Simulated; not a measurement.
# V5Se8Si, PBE: a self-consistent calculation at fixed positions

Program: an electronic-structure code (development build), plane waves with its own PAW datasets. The cell is a known structure type with other elements put in, at an estimated volume. It was generated, and needn't be a real material.

## Input

Lengths are in Å, energies in eV and positions fractional. Keys for the starting density, mixing and convergence are left out.

```yaml
crystal:
  lattice:
    - [0.0, 3.378562, 0.0]
    - [8.946522, -1.689281, 0.0]
    - [2.10429, 0.0, -8.421059]
  atoms:
    - { symbol: V, position: [0.5, 0.0, 0.5] }
    - { symbol: Se, position: [0.2583, 0.5166, 0.6582] }
    - { symbol: Se, position: [0.7417, 0.4834, 0.3418] }
    - { symbol: Se, position: [0.5849, 0.1698, 0.6849] }
    - { symbol: Se, position: [0.4151, 0.8302, 0.3151] }
    - { symbol: V, position: [0.149, 0.298, 0.5045] }
    - { symbol: V, position: [0.851, 0.702, 0.4955] }
    - { symbol: Si, position: [0.0, 0.0, 0.0] }
    - { symbol: Se, position: [0.6595, 0.319, 0.9979] }
    - { symbol: Se, position: [0.3405, 0.681, 0.0021] }
    - { symbol: V, position: [0.79, 0.58, 0.8521] }
    - { symbol: V, position: [0.21, 0.42, 0.1479] }
    - { symbol: Se, position: [0.9278, 0.8556, 0.6822] }
    - { symbol: Se, position: [0.0722, 0.1444, 0.3178] }
kpoints:
  mp_grid: { grid: [5, 2, 2], shift: [0.0, 0.0, 0.0] }
magnetization:
  spin_polarized: false
scf:
  occupations: { method: fermi_dirac, width: 0.0156 }
  lower_state_search: "off"
hamiltonian:
  pseudopotentials: { kind: paw }
  xc: pbe
basis:
  ecutwfc: 420
```

## Result

- Free energy: -58957.0382 eV per cell, -4211.2170 eV per atom (its zero depends on the PAW datasets)
- Energy extrapolated to zero smearing: -58957.0340 eV per cell
- Valence electrons: 197
- k-points at the start of the run: 12
- Spin: not polarised

Electrons near each atom are the smooth valence density's integral over a sphere (radii in Å: V 1.40, Se 1.40, Si 1.40). The spheres may overlap, only waves up to 11 Å⁻¹ are summed, and the values aren't ionic charges.

| Atom | Electrons |
|---|---|
| V 1 | 12.53 |
| Se 2 | 15.23 |
| Se 3 | 15.23 |
| Se 4 | 15.19 |
| Se 5 | 15.19 |
| V 6 | 12.49 |
| V 7 | 12.49 |
| Si 8 | 2.57 |
| Se 9 | 15.20 |
| Se 10 | 15.20 |
| V 11 | 12.48 |
| V 12 | 12.48 |
| Se 13 | 15.27 |
| Se 14 | 15.27 |

Long-wave Fourier components of the smooth valence density, as its integral over the cell times exp(-iG·r), in electrons:

| h k l | d, Å | Re | Im |
|---|---|---|---|
| 0 1 0 | 8.680 | -22.6 | 0.00 |
| 0 0 1 | 8.421 | -29.3 | 0.00 |
| 0 1 1 | 6.944 | -31.8 | 0.00 |
| 0 1 -1 | 5.423 | -15.1 | 0.00 |
| 0 2 0 | 4.340 | -5.23 | 0.00 |
| 0 2 1 | 4.306 | 7.57 | 0.00 |
| 0 0 2 | 4.210 | 7.25 | 0.00 |
| 0 1 2 | 4.210 | -17.0 | 0.00 |
| 0 2 -1 | 3.525 | -20.8 | 0.00 |
| 0 1 -2 | 3.472 | -0.42 | 0.00 |
| 0 2 2 | 3.472 | -6.52 | 0.00 |
| 1 0 0 | 3.316 | -5.59 | 0.00 |
| 1 -1 0 | 3.316 | -5.59 | 0.00 |
| 1 0 1 | 3.136 | -23.9 | 0.00 |

This state isn't known to be the ground state.
